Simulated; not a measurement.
# Mn2Cs2Br6, RPBE: a self-consistent calculation at fixed positions

Program: an electronic-structure code (development build), plane waves with its own PAW datasets. The cell is a known structure type with other elements put in, at an estimated volume. It was generated, and needn't be a real material.

## Input

Lengths are in Å, energies in eV and positions fractional. Keys for the starting density, mixing and convergence are left out.

```yaml
crystal:
  lattice:
    - [3.8028115, 6.58666019, 0.0]
    - [-3.8028115, 6.58666019, 0.0]
    - [0.0, 0.0, 6.34974116]
  atoms:
    - { symbol: Mn, position: [0.0, 0.0, 0.0] }
    - { symbol: Mn, position: [0.0, 0.0, 0.5] }
    - { symbol: Cs, position: [0.3333, 0.3334, 0.75] }
    - { symbol: Cs, position: [0.6666, 0.6667, 0.25] }
    - { symbol: Br, position: [0.16, 0.16, 0.25] }
    - { symbol: Br, position: [0.84, 0.32, 0.75] }
    - { symbol: Br, position: [0.68, 0.16, 0.25] }
    - { symbol: Br, position: [0.84, 0.84, 0.75] }
    - { symbol: Br, position: [0.16, 0.68, 0.25] }
    - { symbol: Br, position: [0.32, 0.84, 0.75] }
kpoints:
  mp_grid: { grid: [3, 3, 3], shift: [0.0, 0.0, 0.5] }
magnetization:
  spin_polarized: false
scf:
  occupations: { method: fermi_dirac, width: 0.1285 }
  lower_state_search: "off"
hamiltonian:
  pseudopotentials: { kind: paw }
  xc: rpbe
basis:
  ecutwfc: 420
```

## Result

- Free energy: -35912.5204 eV per cell, -3591.2520 eV per atom (its zero depends on the PAW datasets)
- Energy extrapolated to zero smearing: -35912.2487 eV per cell
- Valence electrons: 90
- k-points at the start of the run: 8
- Spin: not polarised

Electrons near each atom are the smooth valence density's integral over a sphere (radii in Å: Mn 1.40, Cs 1.40, Br 1.40). The spheres may overlap, only waves up to 11 Å⁻¹ are summed, and the values aren't ionic charges.

| Atom | Electrons |
|---|---|
| Mn 1 | 14.12 |
| Mn 2 | 14.12 |
| Cs 3 | 6.70 |
| Cs 4 | 6.70 |
| Br 5 | 6.10 |
| Br 6 | 6.10 |
| Br 7 | 6.10 |
| Br 8 | 6.10 |
| Br 9 | 6.10 |
| Br 10 | 6.10 |

Long-wave Fourier components of the smooth valence density, as its integral over the cell times exp(-iG·r), in electrons:

| h k l | d, Å | Re | Im |
|---|---|---|---|
| 0 1 0 | 6.587 | 28.1 | 0.00 |
| 1 0 0 | 6.587 | 28.1 | 0.00 |
| 1 1 0 | 6.587 | 28.1 | 0.00 |
| 0 1 1 | 4.571 | 1.73 | 0.00 |
| 0 1 -1 | 4.571 | -1.73 | 0.00 |
| 1 0 1 | 4.571 | 1.73 | 0.00 |
| 1 0 -1 | 4.571 | -1.73 | 0.00 |
| 1 1 1 | 4.571 | -1.73 | 0.00 |
| 1 1 -1 | 4.571 | 1.73 | 0.00 |
| 1 -1 0 | 3.803 | 24.0 | 0.01 |
| 1 2 0 | 3.803 | 24.0 | 0.00 |
| 2 1 0 | 3.803 | 24.0 | 0.00 |
| 0 2 0 | 3.293 | 8.28 | 0.00 |
| 2 0 0 | 3.293 | 8.28 | 0.00 |

This state isn't known to be the ground state.
